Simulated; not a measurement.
# B3Pt6Nd3, PBE: a self-consistent calculation at fixed positions

Program: an electronic-structure code (development build), plane waves with its own PAW datasets. The cell is strained, with displaced atoms. It was generated, and needn't be a real material.

## Input

Lengths are in Å, energies in eV and positions fractional. Keys for the starting density, mixing and convergence are left out.

```yaml
crystal:
  lattice:
    - [2.733579, 4.728664, 0.001398]
    - [-2.727523, 4.725167, 0.000483]
    - [0.00133, 0.001578, 7.932067]
  atoms:
    - { symbol: B, position: [0.496632, 0.515748, 0.507325] }
    - { symbol: B, position: [0.543148, 0.993531, 0.8217] }
    - { symbol: B, position: [0.956543, 0.486289, 0.19516] }
    - { symbol: Pt, position: [0.14496, 0.174585, 0.005476] }
    - { symbol: Pt, position: [0.823364, 0.333096, 0.330337] }
    - { symbol: Pt, position: [0.722177, 0.096692, 0.628379] }
    - { symbol: Pt, position: [0.887315, 0.835604, 0.973434] }
    - { symbol: Pt, position: [0.188255, 0.680671, 0.335999] }
    - { symbol: Pt, position: [0.290652, 0.817708, 0.703616] }
    - { symbol: Nd, position: [0.562595, 0.487779, 0.002911] }
    - { symbol: Nd, position: [0.494501, 0.967071, 0.34358] }
    - { symbol: Nd, position: [0.95462, 0.50792, 0.671633] }
kpoints:
  mp_grid: { grid: [4, 4, 3], shift: [0.5, 0.0, 0.5] }
magnetization:
  spin_polarized: false
scf:
  occupations: { method: fermi_dirac }
  lower_state_search: "off"
hamiltonian:
  pseudopotentials: { kind: paw }
  xc: pbe
basis:
  ecutwfc: 420
```

## Result

- Free energy: -97601.6318 eV per cell, -8133.4693 eV per atom (its zero depends on the PAW datasets)
- Energy extrapolated to zero smearing: -97600.7568 eV per cell
- Valence electrons: 159
- k-points at the start of the run: 24
- Spin: not polarised

Electrons near each atom are the smooth valence density's integral over a sphere (radii in Å: B 1.15, Pt 1.40, Nd 1.40). The spheres may overlap, only waves up to 11 Å⁻¹ are summed, and the values aren't ionic charges.

| Atom | Electrons |
|---|---|
| B 1 | 3.27 |
| B 2 | 3.07 |
| B 3 | 3.70 |
| Pt 4 | 17.10 |
| Pt 5 | 17.57 |
| Pt 6 | 17.25 |
| Pt 7 | 17.07 |
| Pt 8 | 17.13 |
| Pt 9 | 17.13 |
| Nd 10 | 11.65 |
| Nd 11 | 11.61 |
| Nd 12 | 11.64 |

Long-wave Fourier components of the smooth valence density, as its integral over the cell times exp(-iG·r), in electrons:

| h k l | d, Å | Re | Im |
|---|---|---|---|
| 0 0 1 | 7.932 | -0.79 | 1.71 |
| 1 0 0 | 4.731 | 13.9 | 5.20 |
| 1 1 0 | 4.727 | 14.8 | -4.48 |
| 0 1 0 | 4.726 | 6.29 | 7.06 |
| 1 0 1 | 4.064 | 8.52 | -5.67 |
| 1 0 -1 | 4.063 | 11.4 | -2.30 |
| 1 1 1 | 4.061 | -15.1 | -6.33 |
| 0 1 -1 | 4.060 | 9.97 | -15.3 |
| 0 1 1 | 4.060 | -4.94 | 12.0 |
| 1 1 -1 | 4.060 | -3.56 | -4.37 |
| 0 0 2 | 3.966 | 0.61 | 6.42 |
| 1 0 2 | 3.040 | 8.32 | 7.72 |
| 1 1 2 | 3.039 | -2.88 | 7.15 |
| 1 0 -2 | 3.039 | -0.77 | 6.59 |

This state isn't known to be the ground state.
